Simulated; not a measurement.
# MnC2N2S2, BLYP: a self-consistent calculation at fixed positions

Program: an electronic-structure code (development build), plane waves with its own PAW datasets. The cell is a known structure type with other elements put in, then strained and with its atoms displaced. It was generated, and needn't be a real material.

## Input

Lengths are in Å, energies in eV and positions fractional. Keys for the starting density, mixing and convergence are left out.

```yaml
crystal:
  lattice:
    - [-0.046827, 3.767887, 0.019069]
    - [5.481315, -1.950455, 0.099553]
    - [1.521118, -0.050382, -5.882991]
  atoms:
    - { symbol: Mn, position: [0.004419, 0.976782, 0.032275] }
    - { symbol: C, position: [0.751947, 0.506254, 0.75609] }
    - { symbol: C, position: [0.282366, 0.506126, 0.218201] }
    - { symbol: "N", position: [0.854042, 0.693137, 0.818871] }
    - { symbol: "N", position: [0.156577, 0.28241, 0.19125] }
    - { symbol: S, position: [0.612985, 0.241452, 0.727506] }
    - { symbol: S, position: [0.391313, 0.76842, 0.269417] }
kpoints:
  mp_grid: { grid: [5, 4, 3], shift: [0.0, 0.5, 0.5] }
magnetization:
  spin_polarized: false
scf:
  occupations: { method: fermi_dirac }
  lower_state_search: "off"
hamiltonian:
  pseudopotentials: { kind: paw }
  xc: blyp
basis:
  ecutwfc: 420
```

## Result

- Free energy: -6990.6663 eV per cell, -998.6666 eV per atom (its zero depends on the PAW datasets)
- Energy extrapolated to zero smearing: -6990.5592 eV per cell
- Valence electrons: 45
- k-points at the start of the run: 30
- Spin: not polarised

Electrons near each atom are the smooth valence density's integral over a sphere (radii in Å: Mn 1.40, C 1.06, N 1.02, S 1.32). The spheres may overlap, only waves up to 11 Å⁻¹ are summed, and the values aren't ionic charges.

| Atom | Electrons |
|---|---|
| Mn 1 | 14.18 |
| C 2 | 5.14 |
| C 3 | 4.68 |
| N 4 | 5.31 |
| N 5 | 5.07 |
| S 6 | 5.93 |
| S 7 | 5.89 |

Long-wave Fourier components of the smooth valence density, as the integral over the cell of the density times exp(-iG·r), in electrons:

| h k l | d, Å | Re | Im |
|---|---|---|---|
| 0 0 1 | 5.912 | 16.2 | -2.70 |
| 0 1 0 | 5.311 | 4.74 | 1.89 |
| 0 1 1 | 4.500 | 11.3 | -1.28 |
| 1 -1 0 | 3.574 | 11.8 | -2.66 |
| 0 1 -1 | 3.563 | 9.27 | 4.95 |
| 1 0 0 | 3.527 | 10.2 | -0.28 |
| 1 -1 -1 | 3.185 | -0.74 | 1.21 |
| 1 0 1 | 3.121 | -0.92 | -2.06 |
| 0 0 2 | 2.956 | -4.22 | -4.58 |
| 1 -1 1 | 2.946 | 24.2 | -4.55 |
| 1 0 -1 | 2.944 | 24.4 | 0.91 |
| 0 1 2 | 2.881 | 9.09 | -2.23 |
| 0 2 1 | 2.663 | 12.2 | 0.89 |
| 0 2 0 | 2.655 | 3.72 | 1.97 |

This state isn't known to be the ground state. Spin polarisation was switched off, and a magnetic state may lie much lower.
